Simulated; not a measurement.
# O3Sn2K2, PBE: a self-consistent calculation at fixed positions

Program: an electronic-structure code (development build), plane waves with its own PAW datasets. The cell is a slab in vacuum. It was generated, and needn't be a real material.

## Input

Lengths are in Å, energies in eV and positions fractional. Keys for the starting density, mixing and convergence are left out.

```yaml
crystal:
  lattice:
    - [5.914738, 0.0, 0.0]
    - [2.893662, -5.043239, 0.0]
    - [0.0, 0.0, 17.61862132]
  atoms:
    - { symbol: O, position: [0.162166, 0.719067, 0.54474017] }
    - { symbol: O, position: [0.688834, 0.208235, 0.53935662] }
    - { symbol: O, position: [0.042645, 0.046487, 0.40046099] }
    - { symbol: Sn, position: [0.49248, 0.545769, 0.59953901] }
    - { symbol: Sn, position: [0.872997, 0.915262, 0.47421646] }
    - { symbol: K, position: [0.158643, 0.239292, 0.54246113] }
    - { symbol: K, position: [0.538524, 0.54314, 0.40579968] }
kpoints:
  mp_grid: { grid: [4, 4, 1], shift: [0.0, 0.0, 0.0] }
magnetization:
  spin_polarized: false
scf:
  occupations: { method: fermi_dirac }
hamiltonian:
  pseudopotentials: { kind: paw }
  xc: pbe
basis:
  ecutwfc: 420
efield:
  axis: 3
  dipole_correction: true
```

## Result

- Free energy: -16826.1871 eV per cell, -2403.7410 eV per atom (its zero depends on the PAW datasets)
- Energy extrapolated to zero smearing: -16826.1829 eV per cell
- Valence electrons: 64
- k-points at the start of the run: 10
- Spin: not polarised

Electrons near each atom are the smooth valence density's integral over a sphere (radii in Å: O 0.95, Sn 1.40, K 1.40). The spheres may overlap, only waves up to 11 Å⁻¹ are summed, and the values aren't ionic charges.

| Atom | Electrons |
|---|---|
| O 1 | 5.75 |
| O 2 | 5.76 |
| O 3 | 5.54 |
| Sn 4 | 12.45 |
| Sn 5 | 12.84 |
| K 6 | 7.85 |
| K 7 | 7.82 |

Long-wave Fourier components of the smooth valence density, as its integral over the cell times exp(-iG·r), in electrons:

| h k l | d, Å | Re | Im |
|---|---|---|---|
| 0 0 1 | 17.619 | -56.8 | 2.79 |
| 0 0 2 | 8.809 | 38.5 | -4.91 |
| 0 0 3 | 5.873 | -16.7 | 6.26 |
| 1 0 0 | 5.130 | 0.07 | 2.37 |
| 1 1 0 | 5.074 | 27.2 | 4.55 |
| 0 1 0 | 5.043 | -1.39 | 2.33 |
| 1 0 1 | 4.926 | 1.15 | -8.51 |
| 1 0 -1 | 4.926 | -5.07 | 3.46 |
| 1 1 1 | 4.876 | -23.9 | -5.45 |
| 1 1 -1 | 4.876 | -21.6 | -6.41 |
| 0 1 1 | 4.848 | 0.11 | -8.85 |
| 0 1 -1 | 4.848 | -1.23 | 5.30 |
| 1 0 2 | 4.433 | 0.79 | 12.0 |
| 1 0 -2 | 4.433 | 12.3 | -6.18 |

This state isn't known to be the ground state.
